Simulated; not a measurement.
# SnBa2O4, PBE: a self-consistent calculation at fixed positions

Program: an electronic-structure code (development build), plane waves with its own PAW datasets. The cell is strained, with displaced atoms. It was generated, and needn't be a real material.

## Input

Lengths are in Å, energies in eV and positions fractional. Keys for the starting density, mixing and convergence are left out.

```yaml
crystal:
  lattice:
    - [-0.062069, 4.119812, 0.07973]
    - [4.245552, -0.062069, -0.078505]
    - [2.217862, 1.900781, -6.764543]
  atoms:
    - { symbol: Sn, position: [0.981157, 0.004629, 0.017118] }
    - { symbol: Ba, position: [0.375574, 0.378876, 0.294396] }
    - { symbol: Ba, position: [0.622057, 0.606696, 0.693481] }
    - { symbol: O, position: [0.047453, 0.451379, 0.022464] }
    - { symbol: O, position: [0.546582, 0.971597, 0.059138] }
    - { symbol: O, position: [0.152786, 0.177572, 0.666323] }
    - { symbol: O, position: [0.812614, 0.847953, 0.337665] }
kpoints:
  mp_grid: { grid: [5, 5, 3], shift: [0.5, 0.0, 0.5] }
magnetization:
  spin_polarized: false
scf:
  occupations: { method: fermi_dirac }
  lower_state_search: "off"
hamiltonian:
  pseudopotentials: { kind: paw }
  xc: pbe
basis:
  ecutwfc: 420
```

## Result

- Free energy: -20196.8480 eV per cell, -2885.2640 eV per atom (its zero depends on the PAW datasets)
- Energy extrapolated to zero smearing: -20196.8480 eV per cell
- Valence electrons: 58
- k-points at the start of the run: 38
- Spin: not polarised

Electrons near each atom are the smooth valence density's integral over a sphere (radii in Å: Sn 1.40, Ba 1.40, O 0.95). The spheres may overlap, only waves up to 11 Å⁻¹ are summed, and the values aren't ionic charges.

| Atom | Electrons |
|---|---|
| Sn 1 | 13.06 |
| Ba 2 | 7.46 |
| Ba 3 | 7.42 |
| O 4 | 5.72 |
| O 5 | 5.86 |
| O 6 | 5.55 |
| O 7 | 5.63 |

Long-wave Fourier components of the smooth valence density, as the integral over the cell of the density times exp(-iG·r), in electrons:

| h k l | d, Å | Re | Im |
|---|---|---|---|
| 0 0 1 | 6.758 | 12.3 | -4.37 |
| 0 1 1 | 4.090 | 10.6 | -4.04 |
| 0 1 0 | 4.006 | 7.36 | -1.74 |
| 1 0 0 | 3.979 | 7.24 | 1.58 |
| 1 0 1 | 3.897 | 11.0 | 1.43 |
| 0 0 2 | 3.379 | 5.38 | -6.85 |
| 0 1 2 | 3.146 | 5.45 | -2.72 |
| 1 0 -1 | 3.097 | 5.17 | -0.62 |
| 0 1 -1 | 3.034 | 4.73 | 1.69 |
| 1 -1 0 | 2.997 | 16.1 | 7.28 |
| 1 0 2 | 2.984 | 7.16 | 0.48 |
| 1 1 1 | 2.913 | 14.4 | 3.23 |
| 1 -1 -1 | 2.795 | -7.71 | 3.57 |
| 1 -1 1 | 2.688 | -4.02 | 5.60 |

This state isn't known to be the ground state.
